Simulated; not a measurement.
# PrS2Rb, r2SCAN: a self-consistent calculation at fixed positions

Program: an electronic-structure code (development build), plane waves with its own PAW datasets. The cell matches entry 4030792 of the Crystallography Open Database, at 1.010 times its volume per atom.

## Input

Lengths are in Å, energies in eV and positions fractional. Keys for the starting density, mixing and convergence are left out.

```yaml
crystal:
  lattice:
    - [4.235766, 0.0, 0.0]
    - [-2.117883, 3.668287, 0.0]
    - [-2.117883, 1.222762, 7.659029]
  atoms:
    - { symbol: Pr, position: [0.5, 0.5, 0.5] }
    - { symbol: S, position: [0.2329, 0.7671, 0.6987] }
    - { symbol: S, position: [0.7671, 0.2329, 0.3013] }
    - { symbol: Rb, position: [0.0, 0.0, 0.0] }
kpoints:
  mp_grid: { grid: [5, 5, 3], shift: [0.5, 0.5, 0.0] }
magnetization:
  spin_polarized: false
scf:
  occupations: { method: fermi_dirac, width: 0.039 }
  lower_state_search: standard
hamiltonian:
  pseudopotentials: { kind: paw }
  xc: r2scan
basis:
  ecutwfc: 500
```

## Result

- Free energy: -12045.1850 eV per cell, -3011.2963 eV per atom (its zero depends on the PAW datasets)
- Energy extrapolated to zero smearing: -12045.1523 eV per cell
- Valence electrons: 34
- k-points at the start of the run: 24
- Spin: not polarised

Electrons near each atom are the smooth valence density's integral over a sphere (radii in Å: Pr 1.40, S 1.32, Rb 1.40). The spheres may overlap, only waves up to 11 Å⁻¹ are summed, and the values aren't ionic charges.

| Atom | Electrons |
|---|---|
| Pr 1 | 10.32 |
| S 2 | 5.37 |
| S 3 | 5.37 |
| Rb 4 | 7.48 |

Long-wave Fourier components of the smooth valence density, as its integral over the cell times exp(-iG·r), in electrons:

| h k l | d, Å | Re | Im |
|---|---|---|---|
| 0 0 1 | 7.659 | -6.80 | 0.00 |
| 0 0 2 | 3.829 | 6.73 | 0.00 |
| 1 0 0 | 3.622 | -1.04 | 0.00 |
| 1 -1 -1 | 3.622 | -1.04 | 0.00 |
| 0 1 0 | 3.622 | -1.04 | 0.00 |
| 0 1 1 | 3.494 | 5.06 | 0.00 |
| 1 -1 0 | 3.494 | 5.06 | 0.00 |
| 1 0 -1 | 3.494 | 5.06 | 0.00 |
| 1 0 1 | 3.092 | 15.3 | 0.00 |
| 1 -1 -2 | 3.092 | 15.3 | 0.00 |
| 0 1 -1 | 3.092 | 15.3 | 0.00 |
| 0 1 2 | 2.867 | 1.20 | 0.00 |
| 1 0 -2 | 2.867 | 1.20 | 0.00 |
| 1 -1 1 | 2.867 | 1.20 | 0.00 |

This state isn't known to be the ground state.
